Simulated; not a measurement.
# MnH, a composed functional: a self-consistent calculation at fixed positions

Program: an electronic-structure code (development build), plane waves with its own PAW datasets. The cell is a crystal's, with a point defect. It was generated, and needn't be a real material.

## Input

Lengths are in Å, energies in eV and positions fractional. Keys for the starting density, mixing and convergence are left out.

```yaml
crystal:
  lattice:
    - [2.688068, 0.013563, 0.014669]
    - [0.013563, 2.688687, 0.012652]
    - [0.014669, 0.012652, 2.715631]
  atoms:
    - { symbol: Mn, position: [0.966933, 0.952545, 0.033099] }
    - { symbol: H, position: [0.531148, 0.49049, 0.53105] }
kpoints:
  mp_grid: { grid: [7, 7, 7], shift: [0.5, 0.5, 0.5] }
magnetization:
  spin_polarized: false
scf:
  occupations: { method: fermi_dirac }
  lower_state_search: "off"
hamiltonian:
  pseudopotentials: { kind: paw }
  xc: { exchange: r2scan, correlation: pbe }
basis:
  ecutwfc: 500
```

## Result

- Free energy: -3916.5188 eV per cell, -1958.2594 eV per atom (its zero depends on the PAW datasets)
- Energy extrapolated to zero smearing: -3916.4572 eV per cell
- Valence electrons: 16
- k-points at the start of the run: 172
- Spin: not polarised

Electrons near each atom are the smooth valence density's integral over a sphere (radii in Å: Mn 1.40, H 0.66). The spheres may overlap, only waves up to 11 Å⁻¹ are summed, and the values aren't ionic charges.

| Atom | Electrons |
|---|---|
| Mn 1 | 14.22 |
| H 2 | 0.54 |

Long-wave Fourier components of the smooth valence density, as the integral over the cell of the density times exp(-iG·r), in electrons:

| h k l | d, Å | Re | Im |
|---|---|---|---|
| 0 0 1 | 2.715 | 8.94 | -1.90 |
| 0 1 0 | 2.688 | 8.64 | 2.82 |
| 1 0 0 | 2.688 | 8.87 | 2.13 |
| 1 0 1 | 1.921 | 7.51 | -0.14 |
| 0 1 1 | 1.919 | 7.50 | 0.59 |
| 1 1 0 | 1.910 | 6.59 | 3.40 |
| 0 1 -1 | 1.902 | 6.55 | 3.53 |
| 1 0 -1 | 1.900 | 6.84 | 2.86 |
| 1 -1 0 | 1.891 | 7.37 | -0.73 |
| 1 1 1 | 1.573 | 5.15 | 1.72 |
| 1 -1 1 | 1.553 | 5.07 | -1.53 |
| 1 1 -1 | 1.552 | 3.95 | 3.59 |
| 1 -1 -1 | 1.551 | 5.25 | 0.66 |
| 0 0 2 | 1.358 | 4.28 | -1.88 |

This state isn't known to be the ground state. Spin polarisation was switched off, and a magnetic state may lie much lower.
